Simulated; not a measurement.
# Cl2Sn2Cs2Se6, PBE: a self-consistent calculation at fixed positions

Program: an electronic-structure code (development build), plane waves with its own PAW datasets. The cell is a known structure type with other elements put in, then strained and with its atoms displaced. It was generated, and needn't be a real material.

## Input

Lengths are in Å, energies in eV and positions fractional. Keys for the starting density, mixing and convergence are left out.

```yaml
crystal:
  lattice:
    - [4.537455, -0.029173, -0.049836]
    - [2.321998, -7.716076, 0.096695]
    - [0.129177, 0.172634, -10.880107]
  atoms:
    - { symbol: Cl, position: [0.441665, 0.080179, 0.767267] }
    - { symbol: Cl, position: [0.548483, 0.887238, 0.266772] }
    - { symbol: Sn, position: [0.963413, 0.033566, 0.997454] }
    - { symbol: Sn, position: [0.966677, 0.010484, 0.50243] }
    - { symbol: Cs, position: [0.75632, 0.539396, 0.733922] }
    - { symbol: Cs, position: [0.288741, 0.466172, 0.237717] }
    - { symbol: Se, position: [0.343912, 0.232172, 0.935412] }
    - { symbol: Se, position: [0.608093, 0.759819, 0.443842] }
    - { symbol: Se, position: [0.638238, 0.777064, 0.046037] }
    - { symbol: Se, position: [0.37753, 0.267259, 0.538636] }
    - { symbol: Se, position: [0.033491, 0.887636, 0.749087] }
    - { symbol: Se, position: [0.998069, 0.088807, 0.248092] }
kpoints:
  mp_grid: { grid: [4, 3, 2], shift: [0.5, 0.5, 0.0] }
magnetization:
  spin_polarized: false
scf:
  occupations: { method: fermi_dirac }
  lower_state_search: "off"
hamiltonian:
  pseudopotentials: { kind: paw }
  xc: pbe
basis:
  ecutwfc: 420
```

## Result

- Free energy: -58364.8076 eV per cell, -4863.7340 eV per atom (its zero depends on the PAW datasets)
- Energy extrapolated to zero smearing: -58364.6638 eV per cell
- Valence electrons: 156
- k-points at the start of the run: 12
- Spin: not polarised

Electrons near each atom are the smooth valence density's integral over a sphere (radii in Å: Cl 1.28, Sn 1.40, Cs 1.40, Se 1.40). The spheres may overlap, only waves up to 11 Å⁻¹ are summed, and the values aren't ionic charges.

| Atom | Electrons |
|---|---|
| Cl 1 | 6.27 |
| Cl 2 | 6.26 |
| Sn 3 | 12.06 |
| Sn 4 | 11.99 |
| Cs 5 | 6.70 |
| Cs 6 | 6.69 |
| Se 7 | 15.09 |
| Se 8 | 14.99 |
| Se 9 | 14.85 |
| Se 10 | 14.84 |
| Se 11 | 14.88 |
| Se 12 | 14.91 |

Long-wave Fourier components of the smooth valence density, as its integral over the cell times exp(-iG·r), in electrons:

| h k l | d, Å | Re | Im |
|---|---|---|---|
| 0 0 1 | 10.874 | -0.64 | 0.47 |
| 0 1 0 | 7.698 | 48.4 | -0.43 |
| 0 1 -1 | 6.380 | -0.06 | -0.79 |
| 0 1 1 | 6.191 | 9.36 | -2.57 |
| 0 0 2 | 5.437 | 16.3 | 4.70 |
| 0 1 -2 | 4.509 | 1.89 | -9.35 |
| 0 1 2 | 4.376 | 5.35 | -0.99 |
| 1 1 0 | 4.368 | -7.18 | 0.20 |
| 1 0 0 | 4.335 | 0.48 | -0.04 |
| 1 1 1 | 4.072 | -20.8 | -3.61 |
| 1 0 1 | 4.071 | 12.2 | 2.09 |
| 1 1 -1 | 4.035 | 10.8 | -0.73 |
| 1 0 -1 | 3.984 | -4.68 | -2.21 |
| 0 2 0 | 3.849 | -11.6 | 1.83 |

This state isn't known to be the ground state.
